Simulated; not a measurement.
# TmO6Sm2Bi, PBE: a self-consistent calculation at fixed positions

Program: an electronic-structure code (development build), plane waves with its own PAW datasets. The cell is a known structure type with other elements put in, at an estimated volume. It was generated, and needn't be a real material.

## Input

Lengths are in Å, energies in eV and positions fractional. Keys for the starting density, mixing and convergence are left out.

```yaml
crystal:
  lattice:
    - [0.0, 4.160692, 4.160692]
    - [4.160692, 0.0, 4.160692]
    - [4.160692, 4.160692, 0.0]
  atoms:
    - { symbol: Tm, position: [0.5, 0.5, 0.5] }
    - { symbol: O, position: [0.75, 0.25, 0.25] }
    - { symbol: O, position: [0.25, 0.75, 0.25] }
    - { symbol: O, position: [0.25, 0.75, 0.75] }
    - { symbol: O, position: [0.75, 0.25, 0.75] }
    - { symbol: O, position: [0.25, 0.25, 0.75] }
    - { symbol: O, position: [0.75, 0.75, 0.25] }
    - { symbol: Sm, position: [0.25, 0.25, 0.25] }
    - { symbol: Sm, position: [0.75, 0.75, 0.75] }
    - { symbol: Bi, position: [0.0, 0.0, 0.0] }
kpoints:
  mp_grid: { grid: [4, 4, 4], shift: [0.0, 0.0, 0.0] }
magnetization:
  spin_polarized: false
scf:
  occupations: { method: cold, width: 0.1096 }
  lower_state_search: "off"
hamiltonian:
  pseudopotentials: { kind: paw }
  xc: pbe
basis:
  ecutwfc: 420
```

## Result

- Free energy: -45197.3608 eV per cell, -4519.7361 eV per atom (its zero depends on the PAW datasets)
- Energy extrapolated to zero smearing: -45197.3544 eV per cell
- Valence electrons: 106
- k-points at the start of the run: 8
- Spin: not polarised

Electrons near each atom are the smooth valence density's integral over a sphere (radii in Å: Tm 1.40, O 0.95, Sm 1.40, Bi 1.40). The spheres may overlap, only waves up to 11 Å⁻¹ are summed, and the values aren't ionic charges.

| Atom | Electrons |
|---|---|
| Tm 1 | 21.76 |
| O 2 | 5.71 |
| O 3 | 5.71 |
| O 4 | 5.71 |
| O 5 | 5.71 |
| O 6 | 5.71 |
| O 7 | 5.71 |
| Sm 8 | 13.52 |
| Sm 9 | 13.52 |
| Bi 10 | 13.39 |

Long-wave Fourier components of the smooth valence density, as its integral over the cell times exp(-iG·r), in electrons:

| h k l | d, Å | Re | Im |
|---|---|---|---|
| 0 0 1 | 4.804 | -8.19 | 0.00 |
| 0 1 0 | 4.804 | -8.19 | 0.00 |
| 1 0 0 | 4.804 | -8.19 | 0.00 |
| 1 1 1 | 4.804 | -8.19 | 0.00 |
| 0 1 1 | 4.161 | 16.9 | 0.00 |
| 1 0 1 | 4.161 | 16.9 | 0.00 |
| 1 1 0 | 4.161 | 16.9 | 0.00 |
| 1 2 1 | 2.942 | 31.4 | 0.00 |
| 2 1 1 | 2.942 | 31.4 | 0.00 |
| 0 1 -1 | 2.942 | 31.4 | 0.00 |
| 1 0 -1 | 2.942 | 31.4 | 0.00 |
| 1 1 2 | 2.942 | 31.4 | 0.00 |
| 1 -1 0 | 2.942 | 31.4 | 0.00 |
| 1 2 2 | 2.509 | -7.67 | 0.00 |

This state isn't known to be the ground state.
